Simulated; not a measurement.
# ReF6Rb2, LDA: a self-consistent calculation at fixed positions

Program: an electronic-structure code (development build), plane waves with its own PAW datasets. The cell matches entry 2242481 of the Crystallography Open Database, at 1.003 times its volume per atom.

## Input

Lengths are in Å, energies in eV and positions fractional. Keys for the starting density, mixing and convergence are left out.

```yaml
crystal:
  lattice:
    - [2.999685, 5.195603, 0.0]
    - [-2.999685, 5.195603, 0.0]
    - [0.0, 0.0, 4.723029]
  atoms:
    - { symbol: Re, position: [0.0, 0.0, 0.0] }
    - { symbol: F, position: [0.3151, 0.8425, 0.2231] }
    - { symbol: F, position: [0.8424, 0.3151, 0.2231] }
    - { symbol: F, position: [0.8425, 0.8424, 0.2231] }
    - { symbol: F, position: [0.1576, 0.1575, 0.7769] }
    - { symbol: F, position: [0.1575, 0.6849, 0.7769] }
    - { symbol: F, position: [0.6849, 0.1576, 0.7769] }
    - { symbol: Rb, position: [0.3333, 0.3334, 0.2971] }
    - { symbol: Rb, position: [0.6667, 0.6666, 0.7029] }
kpoints:
  mp_grid: { grid: [4, 4, 4], shift: [0.0, 0.0, 0.0] }
magnetization:
  spin_polarized: false
scf:
  occupations: { method: fermi_dirac }
  lower_state_search: "off"
hamiltonian:
  pseudopotentials: { kind: paw }
  xc: lda
basis:
  ecutwfc: 420
```

## Result

- Free energy: -21716.5288 eV per cell, -2412.9476 eV per atom (its zero depends on the PAW datasets)
- Energy extrapolated to zero smearing: -21716.3304 eV per cell
- Valence electrons: 75
- k-points at the start of the run: 24
- Spin: not polarised

Electrons near each atom are the smooth valence density's integral over a sphere (radii in Å: Re 1.40, F 0.96, Rb 1.40). The spheres may overlap, only waves up to 11 Å⁻¹ are summed, and the values aren't ionic charges.

| Atom | Electrons |
|---|---|
| Re 1 | 14.31 |
| F 2 | 6.70 |
| F 3 | 6.70 |
| F 4 | 6.70 |
| F 5 | 6.70 |
| F 6 | 6.70 |
| F 7 | 6.70 |
| Rb 8 | 7.43 |
| Rb 9 | 7.43 |

Long-wave Fourier components of the smooth valence density, as its integral over the cell times exp(-iG·r), in electrons:

| h k l | d, Å | Re | Im |
|---|---|---|---|
| 0 1 0 | 5.196 | 14.2 | 0.00 |
| 1 0 0 | 5.196 | 14.2 | 0.00 |
| 1 1 0 | 5.196 | 14.2 | 0.00 |
| 0 0 1 | 4.723 | 14.0 | 0.00 |
| 0 1 1 | 3.495 | 12.5 | 0.00 |
| 0 1 -1 | 3.495 | 11.5 | 0.00 |
| 1 0 1 | 3.495 | 12.5 | 0.00 |
| 1 0 -1 | 3.495 | 11.5 | 0.00 |
| 1 1 1 | 3.495 | 11.5 | 0.00 |
| 1 1 -1 | 3.495 | 12.5 | 0.00 |
| 1 -1 0 | 3.000 | 5.80 | -0.01 |
| 1 2 0 | 3.000 | 5.80 | -0.01 |
| 2 1 0 | 3.000 | 5.80 | 0.01 |
| 0 2 0 | 2.598 | -11.3 | 0.00 |

This state isn't known to be the ground state.
